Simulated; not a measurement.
# Bi5Os, a composed functional: a self-consistent calculation at fixed positions

Program: an electronic-structure code (development build), plane waves with its own PAW datasets. The cell is a known structure type with other elements put in, then strained and with its atoms displaced. It was generated, and needn't be a real material.

## Input

Lengths are in Å, energies in eV and positions fractional. Keys for the starting density, mixing and convergence are left out.

```yaml
crystal:
  lattice:
    - [3.385982, 5.190701, 0.185914]
    - [-3.19908, 5.082793, 0.25118]
    - [-0.053162, 0.205553, 5.13791]
  atoms:
    - { symbol: Bi, position: [0.357971, 0.345092, 0.035251] }
    - { symbol: Bi, position: [0.672036, 0.650154, 0.051266] }
    - { symbol: Bi, position: [0.475925, 0.502417, 0.587287] }
    - { symbol: Bi, position: [0.498408, 0.028098, 0.514813] }
    - { symbol: Bi, position: [0.995098, 0.479464, 0.508173] }
    - { symbol: Os, position: [0.025871, 0.944115, 0.979666] }
kpoints:
  mp_grid: { grid: [3, 4, 4], shift: [0.0, 0.5, 0.0] }
magnetization:
  spin_polarized: false
scf:
  occupations: { method: cold, width: 0.1747 }
  lower_state_search: "off"
hamiltonian:
  pseudopotentials: { kind: paw }
  xc: { exchange: { b88: 0.33, rpbe: 0.67 }, correlation: lda }
basis:
  ecutwfc: 420
```

## Result

- Free energy: -74083.6783 eV per cell, -12347.2797 eV per atom (its zero depends on the PAW datasets)
- Energy extrapolated to zero smearing: -74083.6860 eV per cell
- Valence electrons: 91
- k-points at the start of the run: 24
- Spin: not polarised

Electrons near each atom are the smooth valence density's integral over a sphere (radii in Å: Bi 1.40, Os 1.40). The spheres may overlap, only waves up to 11 Å⁻¹ are summed, and the values aren't ionic charges.

| Atom | Electrons |
|---|---|
| Bi 1 | 13.04 |
| Bi 2 | 12.89 |
| Bi 3 | 13.11 |
| Bi 4 | 12.95 |
| Bi 5 | 12.90 |
| Os 6 | 14.32 |

Long-wave Fourier components of the smooth valence density, as its integral over the cell times exp(-iG·r), in electrons:

| h k l | d, Å | Re | Im |
|---|---|---|---|
| 1 0 0 | 5.629 | -12.0 | -2.52 |
| 0 1 0 | 5.449 | -13.3 | 0.96 |
| 0 0 1 | 5.124 | 2.18 | 3.17 |
| 1 1 0 | 5.122 | -7.11 | 4.82 |
| 0 1 1 | 3.855 | 8.43 | 6.01 |
| 1 0 1 | 3.840 | 10.9 | -1.22 |
| 1 1 1 | 3.783 | 13.2 | 8.69 |
| 1 0 -1 | 3.740 | 6.62 | 1.25 |
| 0 1 -1 | 3.621 | 7.33 | 6.39 |
| 1 1 -1 | 3.481 | 15.6 | -4.98 |
| 1 -1 0 | 3.290 | 17.3 | -6.13 |
| 2 1 0 | 3.076 | 17.2 | -7.59 |
| 1 2 0 | 2.987 | 15.4 | 7.69 |
| 2 0 0 | 2.815 | 24.1 | 1.17 |

This state isn't known to be the ground state.
